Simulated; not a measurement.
# Pr2Cl2C2O8, PBE: a self-consistent calculation at fixed positions

Program: an electronic-structure code (development build), plane waves with its own PAW datasets. The cell is a known structure type with other elements put in, then strained and with its atoms displaced. It was generated, and needn't be a real material.

## Input

Lengths are in Å, energies in eV and positions fractional. Keys for the starting density, mixing and convergence are left out.

```yaml
crystal:
  lattice:
    - [5.093723, 3.512662, -0.053343]
    - [5.210101, -3.677219, 0.040984]
    - [2.037581, 0.052829, -6.529329]
  atoms:
    - { symbol: Pr, position: [0.242089, 0.205536, 0.87394] }
    - { symbol: Pr, position: [0.78365, 0.78537, 0.103611] }
    - { symbol: Cl, position: [0.032229, 0.985464, 0.256241] }
    - { symbol: Cl, position: [0.999775, 0.004813, 0.781966] }
    - { symbol: C, position: [0.363286, 0.362076, 0.271708] }
    - { symbol: C, position: [0.689477, 0.597895, 0.731581] }
    - { symbol: O, position: [0.298823, 0.286215, 0.529018] }
    - { symbol: O, position: [0.711964, 0.714804, 0.455676] }
    - { symbol: O, position: [0.467517, 0.448528, 0.801415] }
    - { symbol: O, position: [0.557355, 0.540458, 0.193776] }
    - { symbol: O, position: [0.50212, 0.878393, 0.851576] }
    - { symbol: O, position: [0.130207, 0.487255, 0.160391] }
    - { symbol: O, position: [0.499731, 0.080072, 0.178684] }
    - { symbol: O, position: [0.875544, 0.500997, 0.840361] }
kpoints:
  mp_grid: { grid: [3, 3, 3], shift: [0.0, 0.5, 0.5] }
magnetization:
  spin_polarized: false
scf:
  occupations: { method: fermi_dirac }
  lower_state_search: "off"
hamiltonian:
  pseudopotentials: { kind: paw }
  xc: pbe
basis:
  ecutwfc: 420
```

## Result

- Free energy: -21060.5137 eV per cell, -1504.3224 eV per atom (its zero depends on the PAW datasets)
- Energy extrapolated to zero smearing: -21060.3286 eV per cell
- Valence electrons: 96
- k-points at the start of the run: 14
- Spin: not polarised

Electrons near each atom are the smooth valence density's integral over a sphere (radii in Å: Pr 1.40, Cl 1.28, C 1.06, O 0.95). The spheres may overlap, only waves up to 11 Å⁻¹ are summed, and the values aren't ionic charges.

| Atom | Electrons |
|---|---|
| Pr 1 | 10.42 |
| Pr 2 | 10.41 |
| Cl 3 | 6.12 |
| Cl 4 | 6.25 |
| C 5 | 3.22 |
| C 6 | 3.53 |
| O 7 | 5.45 |
| O 8 | 5.35 |
| O 9 | 5.37 |
| O 10 | 5.36 |
| O 11 | 5.47 |
| O 12 | 5.49 |
| O 13 | 5.47 |
| O 14 | 5.71 |

Long-wave Fourier components of the smooth valence density, as its integral over the cell times exp(-iG·r), in electrons:

| h k l | d, Å | Re | Im |
|---|---|---|---|
| 0 0 1 | 6.525 | 20.1 | -0.13 |
| 0 1 0 | 5.910 | -3.41 | 0.33 |
| 1 0 0 | 5.697 | -6.37 | -0.01 |
| 1 1 0 | 4.913 | -23.6 | -1.14 |
| 1 0 1 | 4.776 | 5.06 | 1.30 |
| 0 1 1 | 4.773 | 9.76 | 0.87 |
| 1 1 1 | 4.651 | 6.75 | -0.29 |
| 0 1 -1 | 4.071 | -4.77 | 2.66 |
| 1 0 -1 | 3.929 | -2.77 | 0.57 |
| 1 -1 0 | 3.593 | 31.1 | -3.80 |
| 1 1 -1 | 3.459 | -16.5 | -1.60 |
| 0 0 2 | 3.263 | -17.0 | 3.54 |
| 1 1 2 | 3.195 | -1.84 | 2.03 |
| 1 -1 1 | 3.183 | -1.43 | 0.97 |

This state isn't known to be the ground state.
